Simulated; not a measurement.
# PdSiCu2S4, r2SCAN: a self-consistent calculation at fixed positions

Program: an electronic-structure code (development build), plane waves with its own PAW datasets. The cell is a known structure type with other elements put in, then strained and with its atoms displaced. It was generated, and needn't be a real material.

## Input

Lengths are in Å, energies in eV and positions fractional. Keys for the starting density, mixing and convergence are left out.

```yaml
crystal:
  lattice:
    - [0.024871, 5.464531, 0.133394]
    - [5.355957, 0.024871, 0.136065]
    - [2.557099, 2.614003, -5.102924]
  atoms:
    - { symbol: Pd, position: [0.002038, 0.992426, 0.998327] }
    - { symbol: Si, position: [0.496204, 0.497265, 0.006435] }
    - { symbol: Cu, position: [0.747376, 0.259723, 0.498061] }
    - { symbol: Cu, position: [0.250618, 0.748505, 0.501332] }
    - { symbol: S, position: [0.392891, 0.393532, 0.749205] }
    - { symbol: S, position: [0.609705, 0.151664, 0.24084] }
    - { symbol: S, position: [0.848822, 0.847092, 0.751955] }
    - { symbol: S, position: [0.155675, 0.608294, 0.247015] }
kpoints:
  mp_grid: { grid: [4, 4, 4], shift: [0.5, 0.0, 0.0] }
magnetization:
  spin_polarized: false
scf:
  occupations: { method: fermi_dirac, width: 0.0331 }
  lower_state_search: "off"
hamiltonian:
  pseudopotentials: { kind: paw }
  xc: r2scan
basis:
  ecutwfc: 500
```

## Result

- Free energy: -24513.8979 eV per cell, -3064.2372 eV per atom (its zero depends on the PAW datasets)
- Energy extrapolated to zero smearing: -24513.8899 eV per cell
- Valence electrons: 84
- k-points at the start of the run: 32
- Spin: not polarised

Electrons near each atom are the smooth valence density's integral over a sphere (radii in Å: Pd 1.40, Si 1.40, Cu 1.40, S 1.32). The spheres may overlap, only waves up to 11 Å⁻¹ are summed, and the values aren't ionic charges.

| Atom | Electrons |
|---|---|
| Pd 1 | 17.27 |
| Si 2 | 3.91 |
| Cu 3 | 18.60 |
| Cu 4 | 18.66 |
| S 5 | 5.51 |
| S 6 | 5.51 |
| S 7 | 5.46 |
| S 8 | 5.55 |

Long-wave Fourier components of the smooth valence density, as its integral over the cell times exp(-iG·r), in electrons:

| h k l | d, Å | Re | Im |
|---|---|---|---|
| 0 0 1 | 5.228 | -16.1 | 0.01 |
| 1 0 0 | 4.940 | 10.6 | -0.27 |
| 0 1 0 | 4.864 | 9.71 | 0.76 |
| 1 0 1 | 4.745 | 11.6 | 0.21 |
| 0 1 1 | 4.668 | 11.9 | 0.75 |
| 1 1 1 | 3.835 | -16.4 | 0.54 |
| 1 -1 0 | 3.808 | -16.4 | -1.74 |
| 1 1 0 | 3.202 | 43.4 | 11.2 |
| 1 -1 1 | 3.080 | 42.2 | 11.0 |
| 1 -1 -1 | 3.075 | 41.9 | -10.5 |
| 1 0 -1 | 3.005 | 11.7 | -0.28 |
| 1 1 2 | 2.993 | 41.9 | -9.98 |
| 0 1 -1 | 2.990 | 13.1 | 0.32 |
| 1 0 2 | 2.874 | 10.7 | 0.39 |

This state isn't known to be the ground state.
